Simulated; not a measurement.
# NNd, r2SCAN: a self-consistent calculation at fixed positions

Program: an electronic-structure code (development build), plane waves with its own PAW datasets. The cell is a slab in vacuum. It was generated, and needn't be a real material.

## Input

Lengths are in Å, energies in eV and positions fractional. Keys for the starting density, mixing and convergence are left out.

```yaml
crystal:
  lattice:
    - [3.665084, 0.0, 0.0]
    - [-1.794564, 3.123968, 0.0]
    - [0.0, 0.0, 18.37719228]
  atoms:
    - { symbol: "N", position: [0.910833, 0.079006, 0.46252985] }
    - { symbol: Nd, position: [0.267549, 0.814187, 0.53747015] }
kpoints:
  mp_grid: { grid: [6, 6, 1], shift: [0.5, 0.5, 0.0] }
magnetization:
  spin_polarized: false
scf:
  occupations: { method: gaussian, width: 0.2756 }
hamiltonian:
  pseudopotentials: { kind: paw }
  xc: r2scan
efield:
  axis: 3
  dipole_correction: true
basis:
  ecutwfc: 500
```

## Result

- Free energy: -7726.1866 eV per cell, -3863.0933 eV per atom (its zero depends on the PAW datasets)
- Energy extrapolated to zero smearing: -7726.0049 eV per cell
- Valence electrons: 19
- k-points at the start of the run: 18
- Spin: not polarised

Electrons near each atom are the smooth valence density's integral over a sphere (radii in Å: N 1.02, Nd 1.40). The spheres may overlap, only waves up to 11 Å⁻¹ are summed, and the values aren't ionic charges.

| Atom | Electrons |
|---|---|
| N 1 | 4.48 |
| Nd 2 | 11.53 |

Long-wave Fourier components of the smooth valence density, as its integral over the cell times exp(-iG·r), in electrons:

| h k l | d, Å | Re | Im |
|---|---|---|---|
| 0 0 1 | 18.377 | -18.1 | 1.93 |
| 0 0 2 | 9.189 | 15.6 | -3.39 |
| 0 0 3 | 6.126 | -12.1 | 4.19 |
| 0 0 4 | 4.594 | 8.30 | -4.36 |
| 0 0 5 | 3.675 | -4.70 | 4.06 |
| 1 0 0 | 3.178 | 2.29 | -4.96 |
| 1 -1 0 | 3.144 | -4.78 | 1.13 |
| 1 0 1 | 3.132 | -0.20 | 3.90 |
| 1 0 -1 | 3.132 | -4.21 | 5.60 |
| 0 1 0 | 3.124 | 5.79 | 4.60 |
| 1 -1 1 | 3.099 | 5.70 | -2.99 |
| 1 -1 -1 | 3.099 | 3.44 | 0.80 |
| 0 1 1 | 3.080 | -7.40 | -4.48 |
| 0 1 -1 | 3.080 | -3.74 | -4.31 |

This state isn't known to be the ground state.
